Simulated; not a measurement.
# Li3TbBi2, HSE06: a self-consistent calculation at fixed positions

Program: an electronic-structure code (development build), plane waves with its own PAW datasets. The cell is strained, with displaced atoms. It was generated, and needn't be a real material.

## Input

Lengths are in Å, energies in eV and positions fractional. Keys for the starting density, mixing and convergence are left out.

```yaml
crystal:
  lattice:
    - [4.579333, -0.124299, 0.0071]
    - [-2.397313, 4.024089, -0.106835]
    - [0.011241, -0.188812, 7.48892]
  atoms:
    - { symbol: Li, position: [0.333776, 0.668755, 0.645503] }
    - { symbol: Li, position: [0.673847, 0.335127, 0.353474] }
    - { symbol: Li, position: [0.988727, 0.995896, 0.499871] }
    - { symbol: Tb, position: [0.005658, 0.002355, 0.998209], spin: 6.0 }
    - { symbol: Bi, position: [0.337406, 0.667665, 0.252213] }
    - { symbol: Bi, position: [0.659862, 0.328697, 0.754749] }
kpoints:
  mp_grid: { grid: [3, 3, 1], shift: [0, 0, 0] }
magnetization:
  spin_polarized: true
scf:
  occupations: { method: fermi_dirac, width: 0.0811 }
hamiltonian:
  pseudopotentials: { kind: paw }
  xc: hse06
basis:
  ecutwfc: 420
```

## Result

The hybrid ran on the mesh above. Its free energy and density were then corrected to a 5×5×3 mesh, by adding the change that a PBE run showed between the two meshes.

- Free energy: -35364.9694 eV per cell, -5894.1616 eV per atom (its zero depends on the PAW datasets)
- Valence electrons: 58
- k-points at the start of the run: 5
- Spin: collinear
- Total spin moment of the cell: about 6.2 μB

Electrons near each atom are the smooth valence density's integral over a sphere (radii in Å: Li 1.40, Tb 1.40, Bi 1.40). The spheres may overlap, only waves up to 11 Å⁻¹ are summed, and the values aren't ionic charges. The spin moments are the program's own, from other spheres that don't overlap.

| Atom | Electrons | Spin moment, μB |
|---|---|---|
| Li 1 | 2.78 | -0.01 |
| Li 2 | 2.79 | -0.01 |
| Li 3 | 2.52 | 0.00 |
| Tb 4 | 16.52 | 6.05 |
| Bi 5 | 13.08 | -0.02 |
| Bi 6 | 13.08 | -0.02 |

Long-wave Fourier components of the smooth valence density, as its integral over the cell times exp(-iG·r), in electrons:

| h k l | d, Å | Re | Im |
|---|---|---|---|
| 0 0 1 | 7.481 | 11.4 | 0.17 |
| 1 -1 0 | 4.056 | 3.54 | -0.13 |
| 0 1 0 | 3.954 | 3.67 | -0.23 |
| 1 0 0 | 3.870 | 2.82 | -0.38 |
| 0 0 2 | 3.741 | -5.46 | 1.16 |
| 1 -1 1 | 3.607 | 26.0 | -0.62 |
| 0 1 -1 | 3.572 | -1.71 | -1.01 |
| 1 -1 -1 | 3.526 | -1.65 | -0.88 |
| 1 0 -1 | 3.472 | 24.5 | -0.21 |
| 0 1 1 | 3.424 | 24.8 | -0.25 |
| 1 0 1 | 3.404 | -0.97 | -0.32 |
| 0 1 -2 | 2.789 | 16.8 | 0.07 |
| 1 -1 2 | 2.788 | 23.2 | -0.25 |
| 1 0 -2 | 2.723 | 23.3 | -0.19 |

This state isn't known to be the ground state. A hybrid can settle in a wrong state on a partly filled d or f shell, so these values are doubtful.
